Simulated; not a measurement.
# GaTiFe2, a composed functional: a self-consistent calculation at fixed positions

Program: an electronic-structure code (development build), plane waves with its own PAW datasets. The cell is strained, with displaced atoms. It was generated, and needn't be a real material.

## Input

Lengths are in Å, energies in eV and positions fractional. Keys for the starting density, mixing and convergence are left out.

```yaml
crystal:
  lattice:
    - [-0.026767, 2.831783, 2.813744]
    - [2.84492, 0.004874, 2.782104]
    - [2.918372, 2.873595, -0.068578]
  atoms:
    - { symbol: Ga, position: [0.982638, 0.990942, 0.022818] }
    - { symbol: Ti, position: [0.511071, 0.504153, 0.495137] }
    - { symbol: Fe, position: [0.234385, 0.270457, 0.2325] }
    - { symbol: Fe, position: [0.742207, 0.753757, 0.760422] }
kpoints:
  mp_grid: { grid: [3, 4, 3], shift: [0, 0, 0] }
magnetization:
  spin_polarized: false
scf:
  occupations: { method: fermi_dirac }
hamiltonian:
  pseudopotentials: { kind: paw }
  xc: { preset: r2scan0, exx: 0.148 }
basis:
  ecutwfc: 500
```

## Result

The hybrid ran on the mesh above. Its free energy and density were then corrected to a 5×6×5 mesh, by adding the change that an r2SCAN run showed between the two meshes.

- Free energy: -15261.1648 eV per cell, -3815.2912 eV per atom (its zero depends on the PAW datasets)
- Valence electrons: 57
- k-points at the start of the run: 19
- Spin: not polarised

Electrons near each atom are the smooth valence density's integral over a sphere (radii in Å: Ga 1.40, Ti 1.40, Fe 1.40). The spheres may overlap, only waves up to 11 Å⁻¹ are summed, and the values aren't ionic charges.

| Atom | Electrons |
|---|---|
| Ga 1 | 12.73 |
| Ti 2 | 11.42 |
| Fe 3 | 16.26 |
| Fe 4 | 16.25 |

Long-wave Fourier components of the smooth valence density, as the integral over the cell of the density times exp(-iG·r), in electrons:

| h k l | d, Å | Re | Im |
|---|---|---|---|
| 0 0 1 | 3.372 | 3.80 | -1.59 |
| 1 0 0 | 3.307 | 2.32 | 1.65 |
| 1 1 1 | 3.265 | 0.33 | 0.70 |
| 0 1 0 | 3.259 | 0.48 | 0.84 |
| 0 1 1 | 2.893 | -6.53 | 0.48 |
| 1 0 1 | 2.850 | -6.23 | -2.72 |
| 1 1 0 | 2.831 | -6.62 | 0.85 |
| 1 0 -1 | 2.060 | 28.9 | 2.16 |
| 1 1 2 | 2.047 | 28.8 | -0.31 |
| 0 1 -1 | 2.021 | 28.3 | -0.53 |
| 1 -1 0 | 2.014 | 28.4 | 2.66 |
| 2 1 1 | 1.996 | 28.1 | 1.82 |
| 1 2 1 | 1.989 | 28.2 | -0.82 |
| 0 1 2 | 1.766 | 0.33 | -1.51 |

This state isn't known to be the ground state. Spin polarisation was switched off, and a magnetic state may lie much lower.
